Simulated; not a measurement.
# O6Pb2TeGa, r2SCAN: a self-consistent calculation at fixed positions

Program: an electronic-structure code (development build), plane waves with its own PAW datasets. The cell is a known structure type with other elements put in, at an estimated volume. It was generated, and needn't be a real material.

## Input

Lengths are in Å, energies in eV and positions fractional. Keys for the starting density, mixing and convergence are left out.

```yaml
crystal:
  lattice:
    - [0.0, 3.984407, 3.984407]
    - [3.984407, 0.0, 3.984407]
    - [3.984407, 3.984407, 0.0]
  atoms:
    - { symbol: O, position: [0.7392, 0.2608, 0.2608] }
    - { symbol: O, position: [0.2608, 0.7392, 0.2608] }
    - { symbol: O, position: [0.2608, 0.7392, 0.7392] }
    - { symbol: O, position: [0.7392, 0.2608, 0.7392] }
    - { symbol: O, position: [0.2608, 0.2608, 0.7392] }
    - { symbol: O, position: [0.7392, 0.7392, 0.2608] }
    - { symbol: Pb, position: [0.25, 0.25, 0.25] }
    - { symbol: Pb, position: [0.75, 0.75, 0.75] }
    - { symbol: Te, position: [0.5, 0.5, 0.5] }
    - { symbol: Ga, position: [0.0, 0.0, 0.0] }
kpoints:
  mp_grid: { grid: [4, 4, 4], shift: [0.0, 0.0, 0.0] }
magnetization:
  spin_polarized: false
scf:
  occupations: { method: fermi_dirac, width: 0.0101 }
  lower_state_search: "off"
hamiltonian:
  pseudopotentials: { kind: paw }
  xc: r2scan
basis:
  ecutwfc: 500
```

## Result

- Free energy: -38034.6650 eV per cell, -3803.4665 eV per atom (its zero depends on the PAW datasets)
- Energy extrapolated to zero smearing: -38034.6645 eV per cell
- Valence electrons: 93
- k-points at the start of the run: 8
- Spin: not polarised

Electrons near each atom are the smooth valence density's integral over a sphere (radii in Å: O 0.95, Pb 1.40, Te 1.40, Ga 1.40). The spheres may overlap, only waves up to 11 Å⁻¹ are summed, and the values aren't ionic charges.

| Atom | Electrons |
|---|---|
| O 1 | 5.79 |
| O 2 | 5.79 |
| O 3 | 5.79 |
| O 4 | 5.79 |
| O 5 | 5.79 |
| O 6 | 5.79 |
| Pb 7 | 11.76 |
| Pb 8 | 11.76 |
| Te 9 | 15.57 |
| Ga 10 | 12.22 |

Long-wave Fourier components of the smooth valence density, as its integral over the cell times exp(-iG·r), in electrons:

| h k l | d, Å | Re | Im |
|---|---|---|---|
| 0 0 1 | 4.601 | -3.53 | 0.00 |
| 0 1 0 | 4.601 | -3.53 | 0.00 |
| 1 0 0 | 4.601 | -3.53 | 0.00 |
| 1 1 1 | 4.601 | -3.53 | 0.00 |
| 0 1 1 | 3.984 | 13.0 | 0.00 |
| 1 0 1 | 3.984 | 13.0 | 0.00 |
| 1 1 0 | 3.984 | 13.0 | 0.00 |
| 0 1 -1 | 2.817 | 22.7 | 0.00 |
| 1 0 -1 | 2.817 | 22.7 | 0.00 |
| 1 1 2 | 2.817 | 22.7 | 0.00 |
| 1 2 1 | 2.817 | 22.7 | 0.00 |
| 1 -1 0 | 2.817 | 22.7 | 0.00 |
| 2 1 1 | 2.817 | 22.7 | 0.00 |
| 1 1 -1 | 2.403 | 0.96 | 0.00 |

This state isn't known to be the ground state.
